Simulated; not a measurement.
# Bi2O4BrEr, PBEsol: a self-consistent calculation at fixed positions

Program: an electronic-structure code (development build), plane waves with its own PAW datasets. The cell is a slab in vacuum. It was generated, and needn't be a real material.

## Input

Lengths are in Å, energies in eV and positions fractional. Keys for the starting density, mixing and convergence are left out.

```yaml
crystal:
  lattice:
    - [9.328839, 0.0, 0.0]
    - [0.048324, 3.914092, 0.0]
    - [0.0, 0.0, 19.2042752]
  atoms:
    - { symbol: Bi, position: [0.739545, 0.524613, 0.44286414] }
    - { symbol: Bi, position: [0.278265, 0.506315, 0.46771797] }
    - { symbol: O, position: [0.811925, 0.528339, 0.55726566] }
    - { symbol: O, position: [0.852089, 0.958403, 0.44531537] }
    - { symbol: O, position: [0.155138, 0.543286, 0.55739022] }
    - { symbol: O, position: [0.167176, 0.962309, 0.44260978] }
    - { symbol: Br, position: [0.492487, 0.063221, 0.53992407] }
    - { symbol: Er, position: [0.984103, 0.991877, 0.54331782] }
kpoints:
  mp_grid: { grid: [2, 5, 1], shift: [0.5, 0.0, 0.0] }
magnetization:
  spin_polarized: false
scf:
  occupations: { method: fermi_dirac }
  lower_state_search: "off"
hamiltonian:
  pseudopotentials: { kind: paw }
  xc: pbesol
efield:
  axis: 3
  dipole_correction: true
basis:
  ecutwfc: 420
```

## Result

- Free energy: -41436.1160 eV per cell, -5179.5145 eV per atom (its zero depends on the PAW datasets)
- Energy extrapolated to zero smearing: -41435.7775 eV per cell
- Valence electrons: 83
- k-points at the start of the run: 5
- Spin: not polarised

Electrons near each atom are the smooth valence density's integral over a sphere (radii in Å: Bi 1.40, O 0.95, Br 1.40, Er 1.40). The spheres may overlap, only waves up to 11 Å⁻¹ are summed, and the values aren't ionic charges.

| Atom | Electrons |
|---|---|
| Bi 1 | 12.75 |
| Bi 2 | 12.81 |
| O 3 | 5.46 |
| O 4 | 5.65 |
| O 5 | 5.57 |
| O 6 | 5.56 |
| Br 7 | 5.98 |
| Er 8 | 19.83 |

Long-wave Fourier components of the smooth valence density, as its integral over the cell times exp(-iG·r), in electrons:

| h k l | d, Å | Re | Im |
|---|---|---|---|
| 0 0 1 | 19.204 | -78.1 | -0.41 |
| 0 0 2 | 9.602 | 64.4 | 0.43 |
| 1 0 0 | 9.328 | 22.8 | 1.99 |
| 1 0 1 | 8.391 | -20.4 | 2.85 |
| 1 0 -1 | 8.391 | -22.5 | -5.61 |
| 1 0 2 | 6.691 | 16.1 | -8.27 |
| 1 0 -2 | 6.691 | 19.4 | 7.74 |
| 0 0 3 | 6.401 | -44.9 | 0.14 |
| 1 0 3 | 5.278 | -10.7 | 13.4 |
| 1 0 -3 | 5.278 | -13.7 | -8.50 |
| 0 0 4 | 4.801 | 23.4 | -1.18 |
| 2 0 0 | 4.664 | -9.05 | 5.56 |
| 2 0 1 | 4.532 | 7.90 | 5.44 |
| 2 0 -1 | 4.532 | 8.37 | -16.4 |

This state isn't known to be the ground state.
